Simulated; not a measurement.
# Ga3Pd2La, r2SCAN: a self-consistent calculation at fixed positions

Program: an electronic-structure code (development build), plane waves with its own PAW datasets. The cell is a crystal's, with a point defect. It was generated, and needn't be a real material.

## Input

Lengths are in Å, energies in eV and positions fractional. Keys for the starting density, mixing and convergence are left out.

```yaml
crystal:
  lattice:
    - [5.391157, 0.021426, -0.02224]
    - [-2.677023, 4.693409, 0.037759]
    - [-0.017468, 0.02416, 4.372937]
  atoms:
    - { symbol: Ga, position: [0.479495, 0.01466, 0.518332] }
    - { symbol: Ga, position: [0.549334, 0.540468, 0.479009] }
    - { symbol: Pd, position: [0.009968, 0.500587, 0.546609] }
    - { symbol: La, position: [0.988302, 0.97803, 0.022101] }
    - { symbol: Pd, position: [0.344774, 0.664844, 0.997803] }
    - { symbol: Ga, position: [0.699721, 0.366014, 0.004694] }
kpoints:
  mp_grid: { grid: [4, 4, 4], shift: [0.5, 0.5, 0.0] }
magnetization:
  spin_polarized: false
scf:
  occupations: { method: fermi_dirac, width: 0.0184 }
  lower_state_search: "off"
hamiltonian:
  pseudopotentials: { kind: paw }
  xc: r2scan
basis:
  ecutwfc: 500
```

## Result

- Free energy: -31610.5884 eV per cell, -5268.4314 eV per atom (its zero depends on the PAW datasets)
- Energy extrapolated to zero smearing: -31610.5860 eV per cell
- Valence electrons: 86
- k-points at the start of the run: 32
- Spin: not polarised

Electrons near each atom are the smooth valence density's integral over a sphere (radii in Å: Ga 1.40, Pd 1.40, La 1.40). The spheres may overlap, only waves up to 11 Å⁻¹ are summed, and the values aren't ionic charges.

| Atom | Electrons |
|---|---|
| Ga 1 | 12.10 |
| Ga 2 | 12.21 |
| Pd 3 | 17.48 |
| La 4 | 8.23 |
| Pd 5 | 17.46 |
| Ga 6 | 12.23 |

Long-wave Fourier components of the smooth valence density, as its integral over the cell times exp(-iG·r), in electrons:

| h k l | d, Å | Re | Im |
|---|---|---|---|
| 0 1 0 | 4.704 | -22.8 | 7.48 |
| 1 0 0 | 4.694 | -11.3 | -0.44 |
| 1 -1 0 | 4.661 | -19.6 | 1.43 |
| 0 0 1 | 4.373 | -3.51 | 3.01 |
| 0 1 1 | 3.221 | 3.43 | 0.89 |
| 1 -1 -1 | 3.209 | 6.41 | 11.0 |
| 1 0 -1 | 3.202 | -0.24 | -4.86 |
| 1 0 1 | 3.197 | 2.15 | 1.25 |
| 0 1 -1 | 3.185 | 3.06 | 4.39 |
| 1 -1 1 | 3.169 | 5.35 | -1.77 |
| 1 1 0 | 2.720 | 9.62 | -7.67 |
| 1 -2 0 | 2.701 | 16.2 | -4.86 |
| 2 -1 0 | 2.695 | 11.5 | 3.83 |
| 0 2 0 | 2.352 | 20.6 | -4.96 |

This state isn't known to be the ground state.
